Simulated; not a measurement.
# Ru4Al4, PBE: a self-consistent calculation at fixed positions

Program: an electronic-structure code (development build), plane waves with its own PAW datasets. The cell is strained, with displaced atoms. It was generated, and needn't be a real material.

## Input

Lengths are in Å, energies in eV and positions fractional. Keys for the starting density, mixing and convergence are left out.

```yaml
crystal:
  lattice:
    - [6.057797, -0.056467, -0.101651]
    - [-0.056467, 6.0185, -0.066414]
    - [-0.050825, -0.033207, 3.022634]
  atoms:
    - { symbol: Ru, position: [0.257161, 0.266645, 0.497278] }
    - { symbol: Ru, position: [0.303311, 0.72927, 0.512216] }
    - { symbol: Ru, position: [0.756681, 0.262517, 0.468828] }
    - { symbol: Ru, position: [0.735317, 0.76122, 0.498644] }
    - { symbol: Al, position: [0.034174, 0.017051, 0.022805] }
    - { symbol: Al, position: [0.991846, 0.489296, 0.047787] }
    - { symbol: Al, position: [0.431051, 0.986462, 0.997836] }
    - { symbol: Al, position: [0.471606, 0.50507, 0.950927] }
kpoints:
  mp_grid: { grid: [3, 3, 6], shift: [0.0, 0.0, 0.0] }
magnetization:
  spin_polarized: false
scf:
  occupations: { method: fermi_dirac }
hamiltonian:
  pseudopotentials: { kind: paw }
  xc: pbe
basis:
  ecutwfc: 420
```

## Result

- Free energy: -25666.6087 eV per cell, -3208.3261 eV per atom (its zero depends on the PAW datasets)
- Energy extrapolated to zero smearing: -25666.4899 eV per cell
- Valence electrons: 76
- k-points at the start of the run: 28
- Spin: not polarised

Electrons near each atom are the smooth valence density's integral over a sphere (radii in Å: Ru 1.40, Al 1.40). The spheres may overlap, only waves up to 11 Å⁻¹ are summed, and the values aren't ionic charges.

| Atom | Electrons |
|---|---|
| Ru 1 | 15.62 |
| Ru 2 | 15.78 |
| Ru 3 | 15.21 |
| Ru 4 | 15.16 |
| Al 5 | 2.49 |
| Al 6 | 2.59 |
| Al 7 | 3.00 |
| Al 8 | 3.19 |

Long-wave Fourier components of the smooth valence density, as its integral over the cell times exp(-iG·r), in electrons:

| h k l | d, Å | Re | Im |
|---|---|---|---|
| 1 0 0 | 6.054 | -5.80 | -0.84 |
| 0 1 0 | 6.017 | -3.44 | -0.18 |
| 1 -1 0 | 4.309 | 1.18 | 7.60 |
| 1 1 0 | 4.227 | -0.08 | -3.57 |
| 2 0 0 | 3.027 | -34.8 | 6.62 |
| 0 0 1 | 3.021 | -36.7 | -1.46 |
| 0 2 0 | 3.008 | -36.0 | 2.45 |
| 1 0 -1 | 2.740 | 1.43 | 0.11 |
| 2 -1 0 | 2.725 | 4.09 | -3.01 |
| 0 1 -1 | 2.724 | 4.68 | -0.15 |
| 1 -2 0 | 2.715 | 6.56 | -1.49 |
| 2 1 0 | 2.683 | -0.63 | 0.93 |
| 0 1 1 | 2.676 | -0.34 | -0.14 |
| 1 2 0 | 2.674 | 0.67 | -0.31 |

This state isn't known to be the ground state.
